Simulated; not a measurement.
# Cu4F8, r2SCAN: a self-consistent calculation at fixed positions

Program: an electronic-structure code (development build), plane waves with its own PAW datasets. The cell matches entry 9009094 of the Crystallography Open Database, at 0.978 times its volume per atom.

## Input

Lengths are in Å, energies in eV and positions fractional. Keys for the starting density, mixing and convergence are left out.

```yaml
crystal:
  lattice:
    - [4.5561063, 0.0, 0.0]
    - [0.0, 9.01295103, 0.0]
    - [-0.38277249, 0.0, 3.27318022]
  atoms:
    - { symbol: Cu, position: [0.0, 0.0, 0.0] }
    - { symbol: Cu, position: [0.0, 0.5, 0.0] }
    - { symbol: Cu, position: [0.5, 0.25, 0.5] }
    - { symbol: Cu, position: [0.5, 0.75, 0.5] }
    - { symbol: F, position: [0.3, 0.15, 0.044] }
    - { symbol: F, position: [0.3, 0.65, 0.044] }
    - { symbol: F, position: [0.2, 0.4, 0.456] }
    - { symbol: F, position: [0.2, 0.9, 0.456] }
    - { symbol: F, position: [0.7, 0.35, 0.956] }
    - { symbol: F, position: [0.7, 0.85, 0.956] }
    - { symbol: F, position: [0.8, 0.1, 0.544] }
    - { symbol: F, position: [0.8, 0.6, 0.544] }
kpoints:
  mp_grid: { grid: [4, 2, 6], shift: [0.5, 0.0, 0.5] }
magnetization:
  spin_polarized: true
scf:
  occupations: { method: fermi_dirac }
hamiltonian:
  pseudopotentials: { kind: paw }
  xc: r2scan
basis:
  ecutwfc: 500
```

## Result

- Free energy: -33001.7312 eV per cell, -2750.1443 eV per atom (its zero depends on the PAW datasets)
- Energy extrapolated to zero smearing: -33001.7299 eV per cell
- Valence electrons: 132
- k-points at the start of the run: 24 (the crystal's symmetry wasn't imposed)
- Spin: collinear
- Total spin moment of the cell: about 0.0 μB

Electrons near each atom are the smooth valence density's integral over a sphere (radii in Å: Cu 1.40, F 0.96). The spheres may overlap, only waves up to 11 Å⁻¹ are summed, and the values aren't ionic charges. The spin moments are the program's own, from other spheres that don't overlap.

| Atom | Electrons | Spin moment, μB |
|---|---|---|
| Cu 1 | 18.94 | -0.74 |
| Cu 2 | 18.94 | -0.74 |
| Cu 3 | 18.94 | 0.74 |
| Cu 4 | 18.94 | 0.74 |
| F 5 | 6.76 | 0.00 |
| F 6 | 6.76 | 0.00 |
| F 7 | 6.76 | 0.00 |
| F 8 | 6.76 | 0.00 |
| F 9 | 6.76 | 0.00 |
| F 10 | 6.76 | 0.00 |
| F 11 | 6.76 | 0.00 |
| F 12 | 6.76 | 0.00 |

Long-wave Fourier components of the smooth valence density, as its integral over the cell times exp(-iG·r), in electrons:

| h k l | d, Å | Re | Im |
|---|---|---|---|
| 1 2 0 | 3.193 | 63.2 | 0.00 |
| 1 -2 0 | 3.193 | 63.2 | 0.00 |
| 1 0 -1 | 2.812 | 54.2 | 0.00 |
| 0 2 1 | 2.648 | 42.2 | 0.00 |
| 0 2 -1 | 2.648 | 42.2 | 0.00 |
| 1 0 1 | 2.517 | 31.1 | 0.00 |
| 1 2 -1 | 2.385 | -35.7 | 0.00 |
| 1 -2 -1 | 2.385 | 35.7 | 0.00 |
| 2 0 0 | 2.263 | 20.6 | 0.00 |
| 0 4 0 | 2.253 | 20.6 | 0.00 |
| 1 2 1 | 2.197 | -27.9 | 0.00 |
| 1 -2 1 | 2.197 | 27.9 | 0.00 |
| 2 2 0 | 2.022 | 18.3 | 0.00 |
| 2 -2 0 | 2.022 | -18.3 | 0.00 |

This state isn't known to be the ground state.
